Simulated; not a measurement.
# Au4Li8Sb4, PBE: a self-consistent calculation at fixed positions

Program: an electronic-structure code (development build), plane waves with its own PAW datasets. The cell is strained, with displaced atoms. It was generated, and needn't be a real material.

## Input

Lengths are in Å, energies in eV and positions fractional. Keys for the starting density, mixing and convergence are left out.

```yaml
crystal:
  lattice:
    - [-6.477681, 3.248012, 3.310496]
    - [3.266544, -3.131804, 6.560191]
    - [3.229796, 3.184967, 0.044955]
  atoms:
    - { symbol: Au, position: [0.383031, 0.599561, 0.757404] }
    - { symbol: Au, position: [0.349588, 0.074877, 0.203656] }
    - { symbol: Au, position: [0.889957, 0.337867, 0.898144] }
    - { symbol: Au, position: [0.841648, 0.848671, 0.402144] }
    - { symbol: Li, position: [0.279491, 0.378124, 0.163265] }
    - { symbol: Li, position: [0.257733, 0.916468, 0.648964] }
    - { symbol: Li, position: [0.747156, 0.12214, 0.361765] }
    - { symbol: Li, position: [0.739472, 0.634444, 0.911712] }
    - { symbol: Sb, position: [0.980331, 0.002358, 0.004717] }
    - { symbol: Sb, position: [0.970762, 0.515556, 0.478486] }
    - { symbol: Sb, position: [0.479597, 0.769272, 0.202619] }
    - { symbol: Sb, position: [0.478483, 0.2188, 0.743015] }
    - { symbol: Li, position: [0.112181, 0.152124, 0.62963] }
    - { symbol: Li, position: [0.130851, 0.646913, 0.03312] }
    - { symbol: Li, position: [0.660505, 0.963461, 0.841755] }
    - { symbol: Li, position: [0.632343, 0.458608, 0.298058] }
kpoints:
  mp_grid: { grid: [3, 3, 4], shift: [0.5, 0.0, 0.5] }
magnetization:
  spin_polarized: false
scf:
  occupations: { method: fermi_dirac }
  lower_state_search: "off"
hamiltonian:
  pseudopotentials: { kind: paw }
  xc: pbe
basis:
  ecutwfc: 420
```

## Result

- Free energy: -80178.5332 eV per cell, -5011.1583 eV per atom (its zero depends on the PAW datasets)
- Energy extrapolated to zero smearing: -80178.5204 eV per cell
- Valence electrons: 160
- k-points at the start of the run: 18
- Spin: not polarised

Electrons near each atom are the smooth valence density's integral over a sphere (radii in Å: Au 1.40, Li 1.40, Sb 1.40). The spheres may overlap, only waves up to 11 Å⁻¹ are summed, and the values aren't ionic charges.

| Atom | Electrons |
|---|---|
| Au 1 | 18.03 |
| Au 2 | 18.06 |
| Au 3 | 17.94 |
| Au 4 | 18.02 |
| Li 5 | 2.75 |
| Li 6 | 2.88 |
| Li 7 | 2.87 |
| Li 8 | 2.77 |
| Sb 9 | 13.33 |
| Sb 10 | 13.28 |
| Sb 11 | 13.44 |
| Sb 12 | 13.27 |
| Li 13 | 2.91 |
| Li 14 | 2.84 |
| Li 15 | 3.04 |
| Li 16 | 2.76 |

Long-wave Fourier components of the smooth valence density, as the integral over the cell of the density times exp(-iG·r), in electrons:

| h k l | d, Å | Re | Im |
|---|---|---|---|
| 0 1 0 | 7.876 | 7.29 | 2.44 |
| 1 0 0 | 7.540 | -0.54 | 1.10 |
| 1 -1 0 | 5.910 | -0.64 | 3.88 |
| 1 1 0 | 5.077 | -5.63 | -6.58 |
| 1 0 -1 | 4.343 | -4.78 | -5.70 |
| 0 0 1 | 4.342 | 9.22 | -0.11 |
| 0 2 0 | 3.938 | 6.26 | -5.17 |
| 1 -1 -1 | 3.914 | 6.03 | 16.6 |
| 0 1 -1 | 3.837 | -9.22 | 10.9 |
| 2 0 0 | 3.770 | 25.1 | 57.6 |
| 0 1 1 | 3.770 | 23.9 | -38.2 |
| 1 -2 0 | 3.729 | 54.4 | -36.5 |
| 1 1 -1 | 3.701 | 26.7 | -44.0 |
| 2 -1 0 | 3.620 | -6.29 | 3.75 |

This state isn't known to be the ground state.
